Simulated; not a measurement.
# AgSb2F12, r2SCAN: a self-consistent calculation at fixed positions

Program: an electronic-structure code (development build), plane waves with its own PAW datasets. The cell is strained, with displaced atoms. It was generated, and needn't be a real material.

## Input

Lengths are in Å, energies in eV and positions fractional. Keys for the starting density, mixing and convergence are left out.

```yaml
crystal:
  lattice:
    - [5.214075, 0.09135, 0.110744]
    - [2.367854, 4.87496, 0.108124]
    - [0.369718, 2.348208, 8.653035]
  atoms:
    - { symbol: Ag, position: [0.482347, 0.504891, 0.494922] }
    - { symbol: Sb, position: [0.727575, 0.013551, 0.233891] }
    - { symbol: Sb, position: [0.270715, 0.982031, 0.76394] }
    - { symbol: F, position: [0.353415, 0.222671, 0.226456] }
    - { symbol: F, position: [0.652738, 0.78503, 0.767993] }
    - { symbol: F, position: [0.773895, 0.221173, 0.376275] }
    - { symbol: F, position: [0.21283, 0.784538, 0.624262] }
    - { symbol: F, position: [0.681599, 0.773643, 0.131631] }
    - { symbol: F, position: [0.315868, 0.219982, 0.87261] }
    - { symbol: F, position: [0.775288, 0.238713, 0.062039] }
    - { symbol: F, position: [0.208178, 0.757768, 0.939964] }
    - { symbol: F, position: [0.700973, 0.762501, 0.436433] }
    - { symbol: F, position: [0.315051, 0.211354, 0.57618] }
    - { symbol: F, position: [0.120768, 0.792431, 0.279672] }
    - { symbol: F, position: [0.879908, 0.215881, 0.715175] }
kpoints:
  mp_grid: { grid: [4, 4, 2], shift: [0.0, 0.0, 0.5] }
magnetization:
  spin_polarized: false
scf:
  occupations: { method: fermi_dirac }
  lower_state_search: "off"
hamiltonian:
  pseudopotentials: { kind: paw }
  xc: r2scan
basis:
  ecutwfc: 500
```

## Result

- Free energy: -30316.8145 eV per cell, -2021.1210 eV per atom (its zero depends on the PAW datasets)
- Energy extrapolated to zero smearing: -30316.7510 eV per cell
- Valence electrons: 133
- k-points at the start of the run: 16
- Spin: not polarised

Electrons near each atom are the smooth valence density's integral over a sphere (radii in Å: Ag 1.40, Sb 1.40, F 0.96). The spheres may overlap, only waves up to 11 Å⁻¹ are summed, and the values aren't ionic charges.

| Atom | Electrons |
|---|---|
| Ag 1 | 17.89 |
| Sb 2 | 14.76 |
| Sb 3 | 14.69 |
| F 4 | 6.84 |
| F 5 | 6.82 |
| F 6 | 6.74 |
| F 7 | 6.76 |
| F 8 | 6.75 |
| F 9 | 6.74 |
| F 10 | 6.82 |
| F 11 | 6.78 |
| F 12 | 6.75 |
| F 13 | 6.82 |
| F 14 | 6.79 |
| F 15 | 6.79 |

Long-wave Fourier components of the smooth valence density, as the integral over the cell of the density times exp(-iG·r), in electrons:

| h k l | d, Å | Re | Im |
|---|---|---|---|
| 0 0 1 | 8.615 | -16.0 | -0.22 |
| 0 1 1 | 4.657 | 14.4 | 0.40 |
| 0 1 0 | 4.650 | 19.6 | 0.80 |
| 1 0 0 | 4.640 | -21.2 | -1.16 |
| 1 1 0 | 4.441 | 13.9 | 1.74 |
| 0 0 2 | 4.307 | -13.2 | -0.83 |
| 1 1 1 | 4.307 | 15.9 | -1.11 |
| 1 0 -1 | 4.204 | -15.9 | -0.08 |
| 1 0 1 | 3.976 | 40.7 | 1.96 |
| 0 1 2 | 3.703 | -38.5 | -1.45 |
| 0 1 -1 | 3.693 | 15.6 | -1.94 |
| 1 1 -1 | 3.664 | -39.6 | 1.03 |
| 1 1 2 | 3.449 | 17.0 | 2.54 |
| 1 0 -2 | 3.267 | -15.3 | -0.82 |

This state isn't known to be the ground state.
